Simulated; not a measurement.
# YIr2Si2, HSE06: a self-consistent calculation at fixed positions

Program: an electronic-structure code (development build), plane waves with its own PAW datasets. The cell is a known structure type with other elements put in, at an estimated volume. It was generated, and needn't be a real material.

## Input

Lengths are in Å, energies in eV and positions fractional. Keys for the starting density, mixing and convergence are left out.

```yaml
crystal:
  lattice:
    - [0.0, 3.999893, 0.0]
    - [3.999893, 0.0, 0.0]
    - [1.999946, 1.999946, -4.974966]
  atoms:
    - { symbol: "Y", position: [0.0, 0.0, 0.0] }
    - { symbol: Ir, position: [0.75, 0.25, 0.5] }
    - { symbol: Ir, position: [0.25, 0.75, 0.5] }
    - { symbol: Si, position: [0.3758, 0.3758, 0.2484] }
    - { symbol: Si, position: [0.6242, 0.6242, 0.7516] }
kpoints:
  mp_grid: { grid: [3, 3, 3], shift: [0, 0, 0] }
magnetization:
  spin_polarized: false
scf:
  occupations: { method: fermi_dirac, width: 0.0151 }
hamiltonian:
  pseudopotentials: { kind: paw }
  xc: hse06
basis:
  ecutwfc: 420
```

## Result

The hybrid ran on the mesh above. Its free energy and density were then corrected to a 5×5×4 mesh, by adding the change that a PBE run showed between the two meshes.

- Free energy: -29003.8661 eV per cell, -5800.7732 eV per atom (its zero depends on the PAW datasets)
- Valence electrons: 53
- k-points at the start of the run: 6
- Spin: not polarised

Electrons near each atom are the smooth valence density's integral over a sphere (radii in Å: Y 1.40, Ir 1.40, Si 1.40). The spheres may overlap, only waves up to 11 Å⁻¹ are summed, and the values aren't ionic charges.

| Atom | Electrons |
|---|---|
| Y 1 | 8.86 |
| Ir 2 | 16.45 |
| Ir 3 | 16.45 |
| Si 4 | 4.21 |
| Si 5 | 4.21 |

Long-wave Fourier components of the smooth valence density, as its integral over the cell times exp(-iG·r), in electrons:

| h k l | d, Å | Re | Im |
|---|---|---|---|
| 0 0 1 | 4.975 | -19.7 | 0.00 |
| 0 1 0 | 3.711 | 4.00 | 0.00 |
| 0 1 1 | 3.711 | 4.00 | 0.00 |
| 1 0 0 | 3.711 | 4.00 | 0.00 |
| 1 0 1 | 3.711 | 4.00 | 0.00 |
| 1 1 1 | 2.828 | -12.2 | 0.00 |
| 1 -1 0 | 2.828 | -12.2 | 0.00 |
| 0 1 -1 | 2.553 | 5.06 | 0.00 |
| 1 0 -1 | 2.553 | 5.06 | 0.00 |
| 0 1 2 | 2.553 | 5.06 | 0.00 |
| 1 0 2 | 2.553 | 5.06 | 0.00 |
| 0 0 2 | 2.487 | 18.8 | 0.00 |
| 1 -1 1 | 2.459 | 19.7 | 0.00 |
| 1 -1 -1 | 2.459 | 19.7 | 0.00 |

This state isn't known to be the ground state.
